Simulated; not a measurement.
# Sn2Al2Sr3, PBE: a self-consistent calculation at fixed positions

Program: an electronic-structure code (development build), plane waves with its own PAW datasets. The cell is a slab in vacuum. It was generated, and needn't be a real material.

## Input

Lengths are in Å, energies in eV and positions fractional. Keys for the starting density, mixing and convergence are left out.

```yaml
crystal:
  lattice:
    - [12.831207, 0.0, 0.0]
    - [0.811743, -4.211129, 0.0]
    - [0.0, 0.0, 15.244083]
  atoms:
    - { symbol: Sn, position: [0.554253, 0.698538, 0.166955] }
    - { symbol: Sn, position: [0.168087, 0.487298, 0.126056] }
    - { symbol: Al, position: [0.678803, 0.15546, 0.238701] }
    - { symbol: Al, position: [0.029137, 0.032187, 0.068931] }
    - { symbol: Sr, position: [0.86451, 0.575012, 0.169658] }
    - { symbol: Sr, position: [0.330766, 0.789432, 0.045299] }
    - { symbol: Sr, position: [0.608837, 0.147538, 0.002555] }
kpoints:
  mp_grid: { grid: [2, 4, 1], shift: [0.5, 0.0, 0.0] }
magnetization:
  spin_polarized: false
scf:
  occupations: { method: gaussian, width: 0.1272 }
  lower_state_search: "off"
hamiltonian:
  pseudopotentials: { kind: paw }
  xc: pbe
basis:
  ecutwfc: 420
```

## Result

- Free energy: -23753.4979 eV per cell, -3393.3568 eV per atom (its zero depends on the PAW datasets)
- Energy extrapolated to zero smearing: -23753.4576 eV per cell
- Valence electrons: 64
- k-points at the start of the run: 4
- Spin: not polarised

Electrons near each atom are the smooth valence density's integral over a sphere (radii in Å: Sn 1.40, Al 1.40, Sr 1.40). The spheres may overlap, only waves up to 11 Å⁻¹ are summed, and the values aren't ionic charges.

| Atom | Electrons |
|---|---|
| Sn 1 | 12.23 |
| Sn 2 | 12.24 |
| Al 3 | 1.78 |
| Al 4 | 1.76 |
| Sr 5 | 7.98 |
| Sr 6 | 8.03 |
| Sr 7 | 7.97 |

Long-wave Fourier components of the smooth valence density, as its integral over the cell times exp(-iG·r), in electrons:

| h k l | d, Å | Re | Im |
|---|---|---|---|
| 0 0 1 | 15.244 | 42.5 | -36.9 |
| 1 0 0 | 12.599 | -10.2 | -0.55 |
| 1 0 1 | 9.712 | -6.03 | -2.28 |
| 1 0 -1 | 9.712 | -9.20 | -7.20 |
| 0 0 2 | 7.622 | 3.76 | -38.1 |
| 1 0 2 | 6.521 | -9.82 | -7.76 |
| 1 0 -2 | 6.521 | 1.33 | -8.49 |
| 2 0 0 | 6.300 | 0.27 | -13.6 |
| 2 0 1 | 5.822 | -8.03 | -10.2 |
| 2 0 -1 | 5.822 | 6.50 | -8.20 |
| 0 0 3 | 5.081 | -14.8 | -13.5 |
| 2 0 2 | 4.856 | -10.8 | -0.97 |
| 2 0 -2 | 4.856 | 4.14 | -1.05 |
| 1 0 3 | 4.713 | -17.8 | -4.81 |

This state isn't known to be the ground state.
